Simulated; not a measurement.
# Ca2H2I, a composed functional: a self-consistent calculation at fixed positions

Program: an electronic-structure code (development build), plane waves with its own PAW datasets. The cell is a crystal's, with a point defect. It was generated, and needn't be a real material.

## Input

Lengths are in Å, energies in eV and positions fractional. Keys for the starting density, mixing and convergence are left out.

```yaml
crystal:
  lattice:
    - [4.183806, 0.068963, 0.014065]
    - [0.068963, 4.139136, 0.127912]
    - [0.030892, 0.280929, 8.762316]
  atoms:
    - { symbol: Ca, position: [0.006583, 0.529469, 0.143122] }
    - { symbol: Ca, position: [0.508963, 0.977335, 0.823371] }
    - { symbol: H, position: [0.003003, 0.01203, 0.006651] }
    - { symbol: H, position: [0.511353, 0.502147, 0.007972] }
    - { symbol: I, position: [0.500822, 0.002595, 0.311343] }
kpoints:
  mp_grid: { grid: [4, 4, 2], shift: [0.5, 0.0, 0.5] }
magnetization:
  spin_polarized: false
scf:
  occupations: { method: fermi_dirac }
  lower_state_search: "off"
hamiltonian:
  pseudopotentials: { kind: paw }
  xc: { exchange: slater, correlation: lda }
basis:
  ecutwfc: 420
```

## Result

- Free energy: -10935.3986 eV per cell, -2187.0797 eV per atom (its zero depends on the PAW datasets)
- Energy extrapolated to zero smearing: -10935.3655 eV per cell
- Valence electrons: 39
- k-points at the start of the run: 16
- Spin: not polarised

Electrons near each atom are the smooth valence density's integral over a sphere (radii in Å: Ca 1.40, H 0.66, I 1.40). The spheres may overlap, only waves up to 11 Å⁻¹ are summed, and the values aren't ionic charges.

| Atom | Electrons |
|---|---|
| Ca 1 | 8.39 |
| Ca 2 | 8.27 |
| H 3 | 0.60 |
| H 4 | 0.60 |
| I 5 | 15.12 |

Long-wave Fourier components of the smooth valence density, as its integral over the cell times exp(-iG·r), in electrons:

| h k l | d, Å | Re | Im |
|---|---|---|---|
| 0 0 1 | 8.749 | 5.70 | -13.8 |
| 0 0 2 | 4.375 | -13.3 | 7.63 |
| 1 0 0 | 4.182 | -12.7 | 0.21 |
| 0 1 0 | 4.131 | 12.6 | 2.03 |
| 0 1 1 | 3.830 | -5.76 | 0.83 |
| 1 0 1 | 3.781 | 5.21 | 0.29 |
| 1 0 -1 | 3.765 | 6.16 | -0.25 |
| 0 1 -1 | 3.648 | -5.45 | 1.57 |
| 0 1 2 | 3.102 | -9.10 | 16.7 |
| 1 0 2 | 3.031 | 8.92 | -17.3 |
| 1 0 -2 | 3.015 | 9.91 | 16.9 |
| 1 1 0 | 2.989 | -19.5 | 0.84 |
| 0 0 3 | 2.917 | 0.03 | 0.48 |
| 0 1 -2 | 2.914 | -9.58 | -17.0 |

This state isn't known to be the ground state.
